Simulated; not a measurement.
# V2Ge2O2, PBE +U with spin-orbit coupling: a self-consistent calculation at fixed positions

Program: an electronic-structure code (development build), plane waves with its own PAW datasets. The cell is a known structure type with other elements put in, at an estimated volume. It was generated, and needn't be a real material.

## Input

Lengths are in Å, energies in eV and positions fractional. Keys for the starting density, mixing and convergence are left out.

```yaml
crystal:
  lattice:
    - [3.523651, 0.0, 0.0]
    - [0.0, 3.076204, 0.0]
    - [0.0, 0.0, 7.373567]
  atoms:
    - { symbol: V, position: [0.0, 0.5, 0.1148], spin: 2, spin_axis: [1.0, 0.0, 0.0] }
    - { symbol: V, position: [0.5, 0.0, 0.8852], spin: 2, spin_axis: [1.0, 0.0, 0.0] }
    - { symbol: Ge, position: [0.0, 0.0, 0.3279] }
    - { symbol: Ge, position: [0.5, 0.5, 0.6721] }
    - { symbol: O, position: [0.0, 0.0, 0.9542] }
    - { symbol: O, position: [0.5, 0.5, 0.0458] }
kpoints:
  mp_grid: { grid: [5, 6, 3], shift: [0.5, 0.0, 0.5] }
magnetization:
  noncollinear: true
  spin_orbit: true
scf:
  occupations: { method: gaussian, width: 0.0435 }
hamiltonian:
  pseudopotentials: { kind: paw_fr }
  xc: pbe
  hubbard:
    projectors: all-electron-ortho-atomic
    sites: [{ species: V, l: d, u_eff: 6.38 }]
basis:
  ecutwfc: 420
```

## Result

- Free energy: -15535.1570 eV per cell, -2589.1928 eV per atom (its zero depends on the PAW datasets)
- Energy extrapolated to zero smearing: -15535.1555 eV per cell
- Valence electrons: 66
- k-points at the start of the run: 90 (the crystal's symmetry wasn't imposed)
- Spin: spinor wavefunctions
- Total spin moment of the cell: about (-4.4, 0.0, 0.0) μB

Electrons near each atom are the smooth valence density's integral over a sphere (radii in Å: V 1.40, Ge 1.40, O 0.95). The spheres may overlap, only waves up to 11 Å⁻¹ are summed, and the values aren't ionic charges. The spin moments are the program's own, under a smooth weight round each atom that overlaps its neighbours', so an atom can show some of a neighbour's spin and they needn't add up to the total.

| Atom | Electrons | Spin moment (x, y, z), μB |
|---|---|---|
| V 1 | 13.88 | -1.60, 0.00, 0.00 |
| V 2 | 13.98 | -2.12, 0.00, 0.00 |
| Ge 3 | 13.08 | -0.08, 0.00, 0.00 |
| Ge 4 | 12.99 | -0.15, 0.00, 0.00 |
| O 5 | 5.99 | -0.56, 0.00, 0.00 |
| O 6 | 6.00 | -0.49, 0.00, 0.00 |

Eigenvalues of the Hubbard occupation matrices (spin and orbital together):

- V 1 3d: 0.07 0.12 0.13 0.19 0.23 0.28 0.31 0.41 0.93 0.96
- V 2 3d: 0.06 0.08 0.09 0.19 0.20 0.24 0.30 0.84 0.85 0.92

Long-wave Fourier components of the smooth valence density, as its integral over the cell times exp(-iG·r), in electrons:

| h k l | d, Å | Re | Im |
|---|---|---|---|
| 0 0 1 | 7.374 | 16.6 | 0.02 |
| 0 0 2 | 3.687 | -1.31 | 0.11 |
| 1 0 1 | 3.179 | -0.05 | -26.5 |
| 1 0 -1 | 3.179 | -0.05 | 26.5 |
| 0 1 0 | 3.076 | 0.20 | 0.00 |
| 0 1 1 | 2.839 | 0.08 | -3.30 |
| 0 1 -1 | 2.839 | 0.08 | 3.30 |
| 1 0 2 | 2.547 | -0.02 | 4.07 |
| 1 0 -2 | 2.547 | -0.02 | -4.07 |
| 0 0 3 | 2.458 | 13.9 | -0.01 |
| 0 1 2 | 2.362 | -0.02 | 31.2 |
| 0 1 -2 | 2.362 | -0.02 | -31.2 |
| 1 1 0 | 2.317 | 10.1 | 0.00 |
| 1 -1 0 | 2.317 | 10.1 | 0.00 |

This state isn't known to be the ground state.
